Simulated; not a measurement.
# S2CuCr, B3LYP: a self-consistent calculation at fixed positions

Program: an electronic-structure code (development build), plane waves with its own PAW datasets. The cell matches entry 1525528 of the Crystallography Open Database, at 1.023 times its volume per atom.

## Input

Lengths are in Å, energies in eV and positions fractional. Keys for the starting density, mixing and convergence are left out.

```yaml
crystal:
  lattice:
    - [1.75429033, 1.0128432, 6.276218]
    - [-1.75429033, 1.0128432, 6.276218]
    - [0.0, -2.02567632, 6.276218]
  atoms:
    - { symbol: S, position: [0.735, 0.735, 0.735] }
    - { symbol: S, position: [0.2579, 0.2579, 0.2579] }
    - { symbol: Cu, position: [0.8517, 0.8517, 0.8517], spin: 1.0 }
    - { symbol: Cr, position: [0.0, 0.0, 0.0], spin: -3.0 }
kpoints:
  mp_grid: { grid: [4, 4, 4], shift: [0, 0, 0] }
magnetization:
  spin_polarized: true
scf:
  occupations: { method: cold, width: 0.1767 }
hamiltonian:
  pseudopotentials: { kind: paw }
  xc: b3lyp
basis:
  ecutwfc: 420
```

## Result

The hybrid ran on the mesh above. Its free energy and density were then corrected to a 6×6×6 mesh, by adding the change that a BLYP run showed between the two meshes.

- Free energy: -11831.9456 eV per cell, -2957.9864 eV per atom (its zero depends on the PAW datasets)
- Valence electrons: 45
- k-points at the start of the run: 13
- Spin: collinear
- Total spin moment of the cell: about -3.0 μB

Electrons near each atom are the smooth valence density's integral over a sphere (radii in Å: S 1.32, Cu 1.40, Cr 1.40). The spheres may overlap, only waves up to 11 Å⁻¹ are summed, and the values aren't ionic charges. The spin moments are the program's own, from other spheres that don't overlap.

| Atom | Electrons | Spin moment, μB |
|---|---|---|
| S 1 | 5.55 | 0.08 |
| S 2 | 5.55 | 0.04 |
| Cu 3 | 18.61 | 0.00 |
| Cr 4 | 13.33 | -2.81 |

Long-wave Fourier components of the smooth valence density, as its integral over the cell times exp(-iG·r), in electrons:

| h k l | d, Å | Re | Im |
|---|---|---|---|
| 1 1 1 | 6.276 | -2.04 | 6.12 |
| 2 2 2 | 3.138 | 15.9 | -10.2 |
| 0 0 1 | 3.000 | 17.7 | 11.7 |
| 1 0 0 | 3.000 | 17.7 | 11.7 |
| 0 1 0 | 3.000 | 17.7 | 11.7 |
| 0 1 1 | 2.892 | 0.02 | 13.5 |
| 1 0 1 | 2.892 | 0.02 | 13.5 |
| 1 1 0 | 2.892 | 0.02 | 13.5 |
| 1 1 2 | 2.553 | 0.70 | -7.14 |
| 2 1 1 | 2.553 | 0.70 | -7.14 |
| 1 2 1 | 2.553 | 0.70 | -7.14 |
| 1 2 2 | 2.365 | 5.98 | -13.0 |
| 2 1 2 | 2.365 | 5.98 | -13.0 |
| 2 2 1 | 2.365 | 5.98 | -13.0 |

This state isn't known to be the ground state. A hybrid can settle in a wrong state on a partly filled d or f shell, so these values are doubtful.
